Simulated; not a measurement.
# Sm4Ni7Sn8, PBE: a self-consistent calculation at fixed positions

Program: an electronic-structure code (development build), plane waves with its own PAW datasets. The cell is a crystal's, with a point defect. It was generated, and needn't be a real material.

## Input

Lengths are in Å, energies in eV and positions fractional. Keys for the starting density, mixing and convergence are left out.

```yaml
crystal:
  lattice:
    - [-2.27231, 2.168929, 4.995096]
    - [6.41544, 2.127726, 4.838306]
    - [2.231107, 6.53077, -5.023464]
  atoms:
    - { symbol: Sm, position: [0.039334, 0.977607, 0.98674] }
    - { symbol: Sm, position: [0.522919, 0.47085, 0.995731] }
    - { symbol: Sm, position: [0.573674, 0.978388, 0.511113] }
    - { symbol: Sm, position: [0.97642, 0.493673, 0.490655] }
    - { symbol: Ni, position: [0.080958, 0.130563, 0.650924] }
    - { symbol: Ni, position: [0.491198, 0.613274, 0.622727] }
    - { symbol: Ni, position: [0.551688, 0.122054, 0.110531] }
    - { symbol: Ni, position: [0.910602, 0.639881, 0.093919] }
    - { symbol: Ni, position: [0.984242, 0.362425, 0.870924] }
    - { symbol: Ni, position: [0.494738, 0.885063, 0.879718] }
    - { symbol: Ni, position: [0.5203, 0.368169, 0.372427] }
    - { symbol: Sn, position: [0.852314, 0.191371, 0.308323] }
    - { symbol: Sn, position: [0.384535, 0.674403, 0.291125] }
    - { symbol: Sn, position: [0.376218, 0.179744, 0.803165] }
    - { symbol: Sn, position: [0.844608, 0.658212, 0.819978] }
    - { symbol: Sn, position: [0.156496, 0.280709, 0.186183] }
    - { symbol: Sn, position: [0.62105, 0.830129, 0.228009] }
    - { symbol: Sn, position: [0.672758, 0.293056, 0.681896] }
    - { symbol: Sn, position: [0.164717, 0.799425, 0.664504] }
kpoints:
  mp_grid: { grid: [4, 3, 3], shift: [0.0, 0.0, 0.0] }
magnetization:
  spin_polarized: false
scf:
  occupations: { method: fermi_dirac }
  lower_state_search: "off"
hamiltonian:
  pseudopotentials: { kind: paw }
  xc: pbe
basis:
  ecutwfc: 420
```

## Result

- Free energy: -122033.3006 eV per cell, -6422.8053 eV per atom (its zero depends on the PAW datasets)
- Energy extrapolated to zero smearing: -122031.6004 eV per cell
- Valence electrons: 302
- k-points at the start of the run: 19
- Spin: not polarised

Electrons near each atom are the smooth valence density's integral over a sphere (radii in Å: Sm 1.40, Ni 1.38, Sn 1.40). The spheres may overlap, only waves up to 11 Å⁻¹ are summed, and the values aren't ionic charges.

| Atom | Electrons |
|---|---|
| Sm 1 | 13.70 |
| Sm 2 | 13.71 |
| Sm 3 | 13.72 |
| Sm 4 | 13.69 |
| Ni 5 | 18.30 |
| Ni 6 | 17.98 |
| Ni 7 | 17.97 |
| Ni 8 | 17.74 |
| Ni 9 | 18.01 |
| Ni 10 | 17.78 |
| Ni 11 | 17.94 |
| Sn 12 | 12.66 |
| Sn 13 | 12.64 |
| Sn 14 | 13.13 |
| Sn 15 | 12.73 |
| Sn 16 | 12.51 |
| Sn 17 | 12.75 |
| Sn 18 | 12.73 |
| Sn 19 | 12.54 |

Long-wave Fourier components of the smooth valence density, as its integral over the cell times exp(-iG·r), in electrons:

| h k l | d, Å | Re | Im |
|---|---|---|---|
| 0 0 1 | 7.987 | 14.3 | 16.6 |
| 0 1 0 | 7.851 | -8.36 | -16.6 |
| 0 1 1 | 6.116 | 6.53 | 11.7 |
| 1 0 -1 | 5.356 | -2.04 | -11.1 |
| 1 0 0 | 5.293 | -23.9 | 16.2 |
| 1 1 0 | 5.248 | -13.7 | -25.4 |
| 0 1 -1 | 5.194 | 14.4 | -1.79 |
| 1 1 -1 | 4.960 | -69.2 | 1.34 |
| 1 -1 -1 | 4.031 | -12.3 | -20.1 |
| 0 0 2 | 3.994 | -11.5 | -11.7 |
| 1 1 1 | 3.974 | -1.93 | 5.54 |
| 0 2 0 | 3.925 | -16.0 | -12.9 |
| 1 0 -2 | 3.911 | 11.7 | 18.2 |
| 1 -1 0 | 3.848 | -8.36 | 0.58 |

This state isn't known to be the ground state.
